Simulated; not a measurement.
# H7Ru2Mg4, r2SCAN: a self-consistent calculation at fixed positions

Program: an electronic-structure code (development build), plane waves with its own PAW datasets. The cell is a crystal's, with a point defect. It was generated, and needn't be a real material.

## Input

Lengths are in Å, energies in eV and positions fractional. Keys for the starting density, mixing and convergence are left out.

```yaml
crystal:
  lattice:
    - [3.583621, 4.146805, 0.126524]
    - [3.501056, -4.07804, -0.090699]
    - [-0.024668, -0.124572, -4.885852]
  atoms:
    - { symbol: H, position: [0.28135, 0.732088, 0.509911] }
    - { symbol: H, position: [0.730444, 0.278792, 0.022476] }
    - { symbol: H, position: [0.279006, 0.728186, 0.980069] }
    - { symbol: Ru, position: [0.14277, 0.869308, 0.746621] }
    - { symbol: Ru, position: [0.855891, 0.109469, 0.236951] }
    - { symbol: H, position: [0.872521, 0.638998, 0.781134] }
    - { symbol: H, position: [0.114819, 0.349842, 0.242523] }
    - { symbol: H, position: [0.654158, 0.863383, 0.247557] }
    - { symbol: H, position: [0.343496, 0.122625, 0.73574] }
    - { symbol: Mg, position: [0.651118, 0.928392, 0.72244] }
    - { symbol: Mg, position: [0.351573, 0.073202, 0.269482] }
    - { symbol: Mg, position: [0.920456, 0.660809, 0.246743] }
    - { symbol: Mg, position: [0.069337, 0.343752, 0.745546] }
kpoints:
  mp_grid: { grid: [4, 4, 4], shift: [0.0, 0.0, 0.0] }
magnetization:
  spin_polarized: false
scf:
  occupations: { method: tetrahedron }
  lower_state_search: "off"
hamiltonian:
  pseudopotentials: { kind: paw }
  xc: r2scan
basis:
  ecutwfc: 500
```

## Result

- Free energy: -19602.1066 eV per cell, -1507.8544 eV per atom (its zero depends on the PAW datasets)
- Valence electrons: 79
- k-points at the start of the run: 36
- Spin: not polarised

Electrons near each atom are the smooth valence density's integral over a sphere (radii in Å: H 0.66, Ru 1.40, Mg 1.40). The spheres may overlap, only waves up to 11 Å⁻¹ are summed, and the values aren't ionic charges.

| Atom | Electrons |
|---|---|
| H 1 | 0.70 |
| H 2 | 0.74 |
| H 3 | 0.74 |
| Ru 4 | 15.70 |
| Ru 5 | 15.63 |
| H 6 | 0.68 |
| H 7 | 0.69 |
| H 8 | 0.77 |
| H 9 | 0.75 |
| Mg 10 | 9.04 |
| Mg 11 | 9.04 |
| Mg 12 | 9.12 |
| Mg 13 | 9.03 |

Long-wave Fourier components of the smooth valence density, as its integral over the cell times exp(-iG·r), in electrons:

| h k l | d, Å | Re | Im |
|---|---|---|---|
| 1 0 0 | 5.417 | 22.2 | -0.10 |
| 0 1 0 | 5.314 | 25.8 | 2.25 |
| 0 0 1 | 4.881 | -0.73 | -0.07 |
| 1 -1 0 | 4.108 | -8.52 | 0.34 |
| 1 0 -1 | 3.703 | -11.3 | 1.29 |
| 0 1 1 | 3.643 | -11.3 | -2.45 |
| 1 0 1 | 3.554 | 14.3 | 2.04 |
| 0 1 -1 | 3.548 | 7.60 | 0.00 |
| 1 1 0 | 3.542 | -5.23 | 1.21 |
| 1 -1 -1 | 3.226 | 5.16 | 2.17 |
| 1 -1 1 | 3.066 | -6.19 | -1.83 |
| 1 1 -1 | 2.879 | -0.40 | -0.35 |
| 1 1 1 | 2.854 | 6.32 | 0.70 |
| 2 0 0 | 2.708 | -2.41 | 0.84 |

This state isn't known to be the ground state.
